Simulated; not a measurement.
# SrZrO3, r2SCAN: a self-consistent calculation at fixed positions

Program: an electronic-structure code (development build), plane waves with its own PAW datasets. The cell matches entry 1010901 of the Crystallography Open Database, at 0.996 times its volume per atom.

## Input

Lengths are in Å, energies in eV and positions fractional. Keys for the starting density, mixing and convergence are left out.

```yaml
crystal:
  lattice:
    - [4.08793462, 0.0, 0.0]
    - [0.0, 4.08793462, 0.0]
    - [0.0, 0.0, 4.08793462]
  atoms:
    - { symbol: Sr, position: [0.0, 0.0, 0.0] }
    - { symbol: Zr, position: [0.5, 0.5, 0.5] }
    - { symbol: O, position: [0.0, 0.0, 0.5] }
    - { symbol: O, position: [0.5, 0.0, 0.0] }
    - { symbol: O, position: [0.0, 0.5, 0.0] }
kpoints:
  mp_grid: { grid: [5, 5, 5], shift: [0.0, 0.0, 0.0] }
magnetization:
  spin_polarized: false
scf:
  occupations: { method: tetrahedron }
  lower_state_search: "off"
hamiltonian:
  pseudopotentials: { kind: paw }
  xc: r2scan
basis:
  ecutwfc: 500
```

## Result

- Free energy: -9451.2408 eV per cell, -1890.2482 eV per atom (its zero depends on the PAW datasets)
- Valence electrons: 40
- k-points at the start of the run: 10
- Spin: not polarised

Electrons near each atom are the smooth valence density's integral over a sphere (radii in Å: Sr 1.40, Zr 1.40, O 0.95). The spheres may overlap, only waves up to 11 Å⁻¹ are summed, and the values aren't ionic charges.

| Atom | Electrons |
|---|---|
| Sr 1 | 9.45 |
| Zr 2 | 9.35 |
| O 3 | 5.68 |
| O 4 | 5.68 |
| O 5 | 5.68 |

Long-wave Fourier components of the smooth valence density, as its integral over the cell times exp(-iG·r), in electrons:

| h k l | d, Å | Re | Im |
|---|---|---|---|
| 0 0 1 | 4.088 | 4.20 | 0.00 |
| 0 1 0 | 4.088 | 4.20 | 0.00 |
| 1 0 0 | 4.088 | 4.20 | 0.00 |
| 0 1 1 | 2.891 | 5.66 | 0.00 |
| 0 1 -1 | 2.891 | 5.66 | 0.00 |
| 1 0 1 | 2.891 | 5.66 | 0.00 |
| 1 0 -1 | 2.891 | 5.66 | 0.00 |
| 1 1 0 | 2.891 | 5.66 | 0.00 |
| 1 -1 0 | 2.891 | 5.66 | 0.00 |
| 1 1 1 | 2.360 | -12.0 | 0.00 |
| 1 1 -1 | 2.360 | -12.0 | 0.00 |
| 1 -1 1 | 2.360 | -12.0 | 0.00 |
| 1 -1 -1 | 2.360 | -12.0 | 0.00 |
| 0 0 2 | 2.044 | 15.2 | 0.00 |

This state isn't known to be the ground state.
